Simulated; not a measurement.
# B2Cu4Se8Cd2, PBE: a self-consistent calculation at fixed positions

Program: an electronic-structure code (development build), plane waves with its own PAW datasets. The cell is a slab in vacuum. It was generated, and needn't be a real material.

## Input

Lengths are in Å, energies in eV and positions fractional. Keys for the starting density, mixing and convergence are left out.

```yaml
crystal:
  lattice:
    - [5.812598, 0.0, 0.0]
    - [0.250768, -5.706183, 0.0]
    - [0.0, 0.0, 18.320052]
  atoms:
    - { symbol: B, position: [0.971166, 0.994065, 0.262628] }
    - { symbol: B, position: [0.442212, 0.429911, 0.544024] }
    - { symbol: Cu, position: [0.92673, 0.413412, 0.103464] }
    - { symbol: Cu, position: [0.559146, 0.942971, 0.409175] }
    - { symbol: Cu, position: [0.408025, 0.931336, 0.126096] }
    - { symbol: Cu, position: [0.003686, 0.440438, 0.405562] }
    - { symbol: Se, position: [0.709714, 0.673154, 0.174709] }
    - { symbol: Se, position: [0.252453, 0.252798, 0.479497] }
    - { symbol: Se, position: [0.18921, 0.69414, 0.0237] }
    - { symbol: Se, position: [0.785766, 0.171665, 0.333077] }
    - { symbol: Se, position: [0.190169, 0.181463, 0.166005] }
    - { symbol: Se, position: [0.779483, 0.717333, 0.465225] }
    - { symbol: Se, position: [0.681253, 0.225589, 0.033697] }
    - { symbol: Se, position: [0.226767, 0.7406, 0.332773] }
    - { symbol: Cd, position: [0.450097, 0.448263, 0.251189] }
    - { symbol: Cd, position: [0.029273, 0.026195, 0.551688] }
kpoints:
  mp_grid: { grid: [3, 3, 1], shift: [0.0, 0.5, 0.0] }
magnetization:
  spin_polarized: false
scf:
  occupations: { method: fermi_dirac }
  lower_state_search: "off"
hamiltonian:
  pseudopotentials: { kind: paw }
  xc: pbe
basis:
  ecutwfc: 420
```

## Result

- Free energy: -87066.0247 eV per cell, -5441.6265 eV per atom (its zero depends on the PAW datasets)
- Energy extrapolated to zero smearing: -87065.8221 eV per cell
- Valence electrons: 250
- k-points at the start of the run: 5
- Spin: not polarised

Electrons near each atom are the smooth valence density's integral over a sphere (radii in Å: B 1.15, Cu 1.40, Se 1.40, Cd 1.40). The spheres may overlap, only waves up to 11 Å⁻¹ are summed, and the values aren't ionic charges.

| Atom | Electrons |
|---|---|
| B 1 | 2.39 |
| B 2 | 2.32 |
| Cu 3 | 18.77 |
| Cu 4 | 18.81 |
| Cu 5 | 18.81 |
| Cu 6 | 18.78 |
| Se 7 | 15.04 |
| Se 8 | 15.46 |
| Se 9 | 14.63 |
| Se 10 | 15.24 |
| Se 11 | 15.37 |
| Se 12 | 15.27 |
| Se 13 | 14.75 |
| Se 14 | 14.97 |
| Cd 15 | 18.81 |
| Cd 16 | 18.71 |

Long-wave Fourier components of the smooth valence density, as its integral over the cell times exp(-iG·r), in electrons:

| h k l | d, Å | Re | Im |
|---|---|---|---|
| 0 0 1 | 18.320 | -25.6 | -127 |
| 0 0 2 | 9.160 | 40.2 | -14.1 |
| 0 0 3 | 6.107 | -23.8 | -53.2 |
| 1 0 0 | 5.807 | 11.3 | -4.93 |
| 0 1 0 | 5.706 | 1.01 | -10.8 |
| 1 0 1 | 5.536 | -17.3 | 11.1 |
| 1 0 -1 | 5.536 | -17.1 | -15.2 |
| 0 1 1 | 5.448 | -20.8 | 13.7 |
| 0 1 -1 | 5.448 | -14.7 | -13.6 |
| 1 0 2 | 4.904 | 17.8 | 0.09 |
| 1 0 -2 | 4.904 | 38.7 | 6.33 |
| 0 1 2 | 4.843 | 5.43 | -8.83 |
| 0 1 -2 | 4.843 | 24.2 | 3.22 |
| 0 0 4 | 4.580 | -14.3 | -2.51 |

This state isn't known to be the ground state.
